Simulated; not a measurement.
# Pd2H2, HSE06: a self-consistent calculation at fixed positions

Program: an electronic-structure code (development build), plane waves with its own PAW datasets. The cell is strained, with displaced atoms. It was generated, and needn't be a real material.

## Input

Lengths are in Å, energies in eV and positions fractional. Keys for the starting density, mixing and convergence are left out.

```yaml
crystal:
  lattice:
    - [-2.020937, 4.123973, 2.084158]
    - [1.892437, -0.028279, 2.012216]
    - [1.884556, 2.003995, -0.020397]
  atoms:
    - { symbol: Pd, position: [0.993846, 0.976825, 0.011248] }
    - { symbol: Pd, position: [0.498141, 0.489586, 0.000594] }
    - { symbol: H, position: [0.246806, 0.767382, 0.492016] }
    - { symbol: H, position: [0.763107, 0.231999, 0.506972] }
kpoints:
  mp_grid: { grid: [3, 5, 5], shift: [0, 0, 0] }
magnetization:
  spin_polarized: false
scf:
  occupations: { method: gaussian, width: 0.2106 }
hamiltonian:
  pseudopotentials: { kind: paw }
  xc: hse06
basis:
  ecutwfc: 420
```

## Result

The hybrid ran on the mesh above. Its free energy and density were then corrected to a 4×7×8 mesh, by adding the change that a PBE run showed between the two meshes.

- Free energy: -13982.7308 eV per cell, -3495.6827 eV per atom (its zero depends on the PAW datasets)
- Valence electrons: 38
- k-points at the start of the run: 38
- Spin: not polarised

Electrons near each atom are the smooth valence density's integral over a sphere (radii in Å: Pd 1.40, H 0.66). The spheres may overlap, only waves up to 11 Å⁻¹ are summed, and the values aren't ionic charges.

| Atom | Electrons |
|---|---|
| Pd 1 | 17.64 |
| Pd 2 | 17.59 |
| H 3 | 0.63 |
| H 4 | 0.63 |

Long-wave Fourier components of the smooth valence density, as the integral over the cell of the density times exp(-iG·r), in electrons:

| h k l | d, Å | Re | Im |
|---|---|---|---|
| 1 0 0 | 4.727 | 0.06 | 0.40 |
| 0 1 0 | 2.430 | 0.02 | 0.76 |
| 1 0 1 | 2.422 | -0.10 | -0.38 |
| 2 0 0 | 2.363 | 17.6 | 1.00 |
| 1 -1 0 | 2.307 | 17.1 | -1.42 |
| 0 1 1 | 2.302 | -0.07 | 0.12 |
| 0 0 1 | 2.295 | 17.0 | -0.67 |
| 1 1 1 | 2.261 | 16.6 | 1.68 |
| 1 1 0 | 2.040 | 15.9 | 1.97 |
| 2 0 1 | 2.039 | 16.0 | 0.15 |
| 1 -1 -1 | 1.919 | 14.6 | -0.63 |
| 2 1 1 | 1.851 | -0.08 | 0.44 |
| 2 -1 0 | 1.838 | -0.15 | -0.16 |
| 1 0 -1 | 1.829 | -0.05 | 0.60 |

This state isn't known to be the ground state.
